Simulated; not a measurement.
# Pt2Br2Te, r2SCAN: a self-consistent calculation at fixed positions

Program: an electronic-structure code (development build), plane waves with its own PAW datasets. The cell is a known structure type with other elements put in, then strained and with its atoms displaced. It was generated, and needn't be a real material.

## Input

Lengths are in Å, energies in eV and positions fractional. Keys for the starting density, mixing and convergence are left out.

```yaml
crystal:
  lattice:
    - [4.359958, 0.008291, 0.031883]
    - [-2.172799, 3.834805, 0.016631]
    - [0.053214, 0.062776, 7.465601]
  atoms:
    - { symbol: Pt, position: [0.362848, 0.686478, 0.257324] }
    - { symbol: Pt, position: [0.660999, 0.344896, 0.745096] }
    - { symbol: Br, position: [0.357277, 0.646796, 0.658502] }
    - { symbol: Br, position: [0.710777, 0.352303, 0.3862] }
    - { symbol: Te, position: [0.011935, 0.004806, 0.979293] }
kpoints:
  mp_grid: { grid: [5, 5, 3], shift: [0.0, 0.5, 0.0] }
magnetization:
  spin_polarized: false
scf:
  occupations: { method: gaussian, width: 0.1948 }
  lower_state_search: "off"
hamiltonian:
  pseudopotentials: { kind: paw }
  xc: r2scan
basis:
  ecutwfc: 500
```

## Result

- Free energy: -37651.9553 eV per cell, -7530.3911 eV per atom (its zero depends on the PAW datasets)
- Energy extrapolated to zero smearing: -37651.9240 eV per cell
- Valence electrons: 66
- k-points at the start of the run: 38
- Spin: not polarised

Electrons near each atom are the smooth valence density's integral over a sphere (radii in Å: Pt 1.40, Br 1.40, Te 1.40). The spheres may overlap, only waves up to 11 Å⁻¹ are summed, and the values aren't ionic charges.

| Atom | Electrons |
|---|---|
| Pt 1 | 16.66 |
| Pt 2 | 16.86 |
| Br 3 | 6.22 |
| Br 4 | 6.10 |
| Te 5 | 13.80 |

Long-wave Fourier components of the smooth valence density, as its integral over the cell times exp(-iG·r), in electrons:

| h k l | d, Å | Re | Im |
|---|---|---|---|
| 0 0 1 | 7.464 | 5.23 | 2.93 |
| 0 1 0 | 3.838 | -6.08 | 0.90 |
| 1 0 0 | 3.797 | -7.73 | 1.03 |
| 1 -1 0 | 3.785 | -3.40 | 0.01 |
| 0 0 2 | 3.732 | -16.0 | 3.51 |
| 0 1 1 | 3.437 | 30.5 | -1.09 |
| 1 0 1 | 3.413 | -2.32 | -0.20 |
| 0 1 -1 | 3.390 | -3.74 | 1.22 |
| 1 -1 1 | 3.382 | 29.8 | 2.12 |
| 1 -1 -1 | 3.370 | -4.71 | -2.97 |
| 1 0 -1 | 3.356 | 27.1 | -3.20 |
| 0 1 2 | 2.699 | 19.9 | -0.08 |
| 1 0 2 | 2.690 | 17.6 | 2.22 |
| 1 -1 2 | 2.663 | 18.5 | -0.09 |

This state isn't known to be the ground state.
